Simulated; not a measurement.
# Rh2Sb2, PBEsol: a self-consistent calculation at fixed positions

Program: an electronic-structure code (development build), plane waves with its own PAW datasets. The cell is a known structure type with other elements put in, at an estimated volume. It was generated, and needn't be a real material.

## Input

Lengths are in Å, energies in eV and positions fractional. Keys for the starting density, mixing and convergence are left out.

```yaml
crystal:
  lattice:
    - [4.02278725, 0.0, 0.0]
    - [-2.01139413, 3.48383862, 0.0]
    - [0.0, 0.0, 5.56449589]
  atoms:
    - { symbol: Rh, position: [0.0, 0.0, 0.0] }
    - { symbol: Rh, position: [0.0, 0.0, 0.5] }
    - { symbol: Sb, position: [0.33333, 0.66667, 0.25] }
    - { symbol: Sb, position: [0.66666, 0.33333, 0.75] }
kpoints:
  mp_grid: { grid: [5, 5, 3], shift: [0.0, 0.0, 0.5] }
magnetization:
  spin_polarized: false
scf:
  occupations: { method: fermi_dirac }
  lower_state_search: "off"
hamiltonian:
  pseudopotentials: { kind: paw }
  xc: pbesol
basis:
  ecutwfc: 420
```

## Result

- Free energy: -25495.5896 eV per cell, -6373.8974 eV per atom (its zero depends on the PAW datasets)
- Energy extrapolated to zero smearing: -25495.5616 eV per cell
- Valence electrons: 64
- k-points at the start of the run: 10
- Spin: not polarised

Electrons near each atom are the smooth valence density's integral over a sphere (radii in Å: Rh 1.40, Sb 1.40). The spheres may overlap, only waves up to 11 Å⁻¹ are summed, and the values aren't ionic charges.

| Atom | Electrons |
|---|---|
| Rh 1 | 16.43 |
| Rh 2 | 16.43 |
| Sb 3 | 13.19 |
| Sb 4 | 13.19 |

Long-wave Fourier components of the smooth valence density, as the integral over the cell of the density times exp(-iG·r), in electrons:

| h k l | d, Å | Re | Im |
|---|---|---|---|
| 1 0 0 | 3.484 | 14.1 | 0.00 |
| 1 -1 0 | 3.484 | 14.1 | 0.00 |
| 0 1 0 | 3.484 | 14.1 | 0.00 |
| 1 0 1 | 2.953 | -15.1 | 0.00 |
| 1 0 -1 | 2.953 | 15.1 | 0.00 |
| 1 -1 1 | 2.953 | 15.1 | 0.00 |
| 1 -1 -1 | 2.953 | -15.1 | 0.00 |
| 0 1 1 | 2.953 | 15.1 | 0.00 |
| 0 1 -1 | 2.953 | -15.1 | 0.00 |
| 0 0 2 | 2.782 | 3.50 | 0.00 |
| 1 0 2 | 2.174 | 21.5 | 0.00 |
| 1 0 -2 | 2.174 | 21.5 | 0.00 |
| 1 -1 2 | 2.174 | 21.5 | 0.00 |
| 1 -1 -2 | 2.174 | 21.5 | 0.00 |

This state isn't known to be the ground state.
